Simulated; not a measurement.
# Ba2ZnN2, a composed functional: a self-consistent calculation at fixed positions

Program: an electronic-structure code (development build), plane waves with its own PAW datasets. The cell is a slab in vacuum. It was generated, and needn't be a real material.

## Input

Lengths are in Å, energies in eV and positions fractional. Keys for the starting density, mixing and convergence are left out.

```yaml
crystal:
  lattice:
    - [7.19883, 0.0, 0.0]
    - [1.31446, -3.988867, 0.0]
    - [0.0, 0.0, 15.211148]
  atoms:
    - { symbol: Ba, position: [0.488285, 0.260441, 0.222553] }
    - { symbol: Ba, position: [0.725658, 0.635187, 0.041668] }
    - { symbol: Zn, position: [0.102963, 0.934653, 0.130476] }
    - { symbol: "N", position: [0.851854, 0.061415, 0.163183] }
    - { symbol: "N", position: [0.355867, 0.82019, 0.090803] }
kpoints:
  mp_grid: { grid: [3, 5, 1], shift: [0.5, 0.0, 0.0] }
magnetization:
  spin_polarized: false
scf:
  occupations: { method: fermi_dirac }
  lower_state_search: "off"
hamiltonian:
  pseudopotentials: { kind: paw }
  xc: { exchange: r2scan, correlation: pbesol }
basis:
  ecutwfc: 500
```

## Result

- Free energy: -16051.4352 eV per cell, -3210.2870 eV per atom (its zero depends on the PAW datasets)
- Energy extrapolated to zero smearing: -16051.4295 eV per cell
- Valence electrons: 42
- k-points at the start of the run: 8
- Spin: not polarised

Electrons near each atom are the smooth valence density's integral over a sphere (radii in Å: Ba 1.40, Zn 1.40, N 1.02). The spheres may overlap, only waves up to 11 Å⁻¹ are summed, and the values aren't ionic charges.

| Atom | Electrons |
|---|---|
| Ba 1 | 7.37 |
| Ba 2 | 7.37 |
| Zn 3 | 12.02 |
| N 4 | 4.74 |
| N 5 | 4.68 |

Long-wave Fourier components of the smooth valence density, as its integral over the cell times exp(-iG·r), in electrons:

| h k l | d, Å | Re | Im |
|---|---|---|---|
| 0 0 1 | 15.211 | 25.8 | -27.5 |
| 0 0 2 | 7.606 | -1.62 | -27.3 |
| 1 0 0 | 6.837 | -0.09 | 0.41 |
| 1 0 1 | 6.236 | 0.40 | 1.33 |
| 1 0 -1 | 6.236 | 4.31 | 0.88 |
| 1 0 2 | 5.085 | -1.08 | -2.31 |
| 1 0 -2 | 5.085 | 5.06 | 8.16 |
| 0 0 3 | 5.070 | -12.1 | -10.5 |
| 1 0 3 | 4.073 | -8.77 | -0.96 |
| 1 0 -3 | 4.073 | -3.34 | 11.6 |
| 1 1 0 | 4.039 | 11.6 | -2.65 |
| 0 1 0 | 3.989 | 10.8 | 4.81 |
| 1 1 1 | 3.904 | 8.83 | -16.5 |
| 1 1 -1 | 3.904 | 4.42 | 3.54 |

This state isn't known to be the ground state.
